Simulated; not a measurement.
# TmPb3, PBE: a self-consistent calculation at fixed positions

Program: an electronic-structure code (development build), plane waves with its own PAW datasets. The cell is strained, with displaced atoms. It was generated, and needn't be a real material.

## Input

Lengths are in Å, energies in eV and positions fractional. Keys for the starting density, mixing and convergence are left out.

```yaml
crystal:
  lattice:
    - [4.764183, -0.001975, 0.000774]
    - [-0.001975, 4.764353, -0.004616]
    - [0.000774, -0.004616, 4.766031]
  atoms:
    - { symbol: Tm, position: [0.059461, 0.005323, 0.937247] }
    - { symbol: Pb, position: [0.944358, 0.54366, 0.49437] }
    - { symbol: Pb, position: [0.485135, 0.983417, 0.428915] }
    - { symbol: Pb, position: [0.476495, 0.453003, 0.998949] }
kpoints:
  mp_grid: { grid: [4, 4, 4], shift: [0.0, 0.0, 0.0] }
magnetization:
  spin_polarized: false
scf:
  occupations: { method: fermi_dirac }
  lower_state_search: "off"
hamiltonian:
  pseudopotentials: { kind: paw }
  xc: pbe
basis:
  ecutwfc: 420
```

## Result

- Free energy: -48631.1803 eV per cell, -12157.7951 eV per atom (its zero depends on the PAW datasets)
- Energy extrapolated to zero smearing: -48631.0065 eV per cell
- Valence electrons: 65
- k-points at the start of the run: 36
- Spin: not polarised

Electrons near each atom are the smooth valence density's integral over a sphere (radii in Å: Tm 1.40, Pb 1.40). The spheres may overlap, only waves up to 11 Å⁻¹ are summed, and the values aren't ionic charges.

| Atom | Electrons |
|---|---|
| Tm 1 | 20.97 |
| Pb 2 | 12.10 |
| Pb 3 | 12.15 |
| Pb 4 | 12.13 |

Long-wave Fourier components of the smooth valence density, as its integral over the cell times exp(-iG·r), in electrons:

| h k l | d, Å | Re | Im |
|---|---|---|---|
| 0 0 1 | 4.766 | 8.21 | 2.52 |
| 0 1 0 | 4.764 | 9.43 | 0.24 |
| 1 0 0 | 4.764 | 6.82 | -5.98 |
| 0 1 -1 | 3.373 | 7.30 | -9.09 |
| 1 -1 0 | 3.370 | 8.89 | -11.7 |
| 1 0 1 | 3.370 | 7.89 | 0.18 |
| 1 0 -1 | 3.369 | 3.63 | -18.3 |
| 1 1 0 | 3.367 | 6.35 | -5.36 |
| 0 1 1 | 3.366 | 8.65 | -2.93 |
| 1 -1 1 | 2.754 | 33.2 | 6.86 |
| 1 1 -1 | 2.752 | 29.9 | -9.31 |
| 1 -1 -1 | 2.750 | 29.5 | -10.3 |
| 1 1 1 | 2.749 | 33.2 | 7.54 |
| 0 0 2 | 2.383 | 24.3 | 14.4 |

This state isn't known to be the ground state.
